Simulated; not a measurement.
# DyGa3, r2SCAN: a self-consistent calculation at fixed positions

Program: an electronic-structure code (development build), plane waves with its own PAW datasets. The cell is a known structure type with other elements put in, then strained and with its atoms displaced. It was generated, and needn't be a real material.

## Input

Lengths are in Å, energies in eV and positions fractional. Keys for the starting density, mixing and convergence are left out.

```yaml
crystal:
  lattice:
    - [4.134919, 0.006706, -0.044988]
    - [0.006706, 4.352263, 0.013299]
    - [-0.044988, 0.013299, 4.231775]
  atoms:
    - { symbol: Dy, position: [0.02094, 0.988105, 0.998462] }
    - { symbol: Ga, position: [0.025648, 0.54692, 0.493263] }
    - { symbol: Ga, position: [0.538758, 0.99798, 0.45808] }
    - { symbol: Ga, position: [0.535966, 0.471239, 0.044977] }
kpoints:
  mp_grid: { grid: [4, 4, 4], shift: [0.5, 0.5, 0.5] }
magnetization:
  spin_polarized: false
scf:
  occupations: { method: fermi_dirac }
  lower_state_search: standard
hamiltonian:
  pseudopotentials: { kind: paw }
  xc: r2scan
basis:
  ecutwfc: 500
```

## Result

- Free energy: -21986.0377 eV per cell, -5496.5094 eV per atom (its zero depends on the PAW datasets)
- Energy extrapolated to zero smearing: -21985.8999 eV per cell
- Valence electrons: 59
- k-points at the start of the run: 32
- Spin: not polarised

Electrons near each atom are the smooth valence density's integral over a sphere (radii in Å: Dy 1.40, Ga 1.40). The spheres may overlap, only waves up to 11 Å⁻¹ are summed, and the values aren't ionic charges.

| Atom | Electrons |
|---|---|
| Dy 1 | 18.01 |
| Ga 2 | 12.04 |
| Ga 3 | 12.08 |
| Ga 4 | 12.05 |

Long-wave Fourier components of the smooth valence density, as its integral over the cell times exp(-iG·r), in electrons:

| h k l | d, Å | Re | Im |
|---|---|---|---|
| 0 1 0 | 4.352 | 5.54 | 2.51 |
| 0 0 1 | 4.231 | 4.79 | -6.02 |
| 1 0 0 | 4.134 | 5.06 | 1.21 |
| 0 1 1 | 3.043 | 3.58 | -2.82 |
| 0 1 -1 | 3.024 | 4.20 | -3.99 |
| 1 1 0 | 3.002 | 4.61 | 5.00 |
| 1 -1 0 | 2.993 | 2.81 | -5.09 |
| 1 0 -1 | 2.989 | 2.39 | -4.84 |
| 1 0 1 | 2.926 | 4.46 | 4.11 |
| 1 -1 -1 | 2.466 | 33.4 | -6.56 |
| 1 1 -1 | 2.462 | 32.6 | -6.49 |
| 1 1 1 | 2.436 | 33.4 | -6.02 |
| 1 -1 1 | 2.421 | 32.2 | -5.65 |
| 0 2 0 | 2.176 | 29.8 | 0.10 |

This state isn't known to be the ground state.
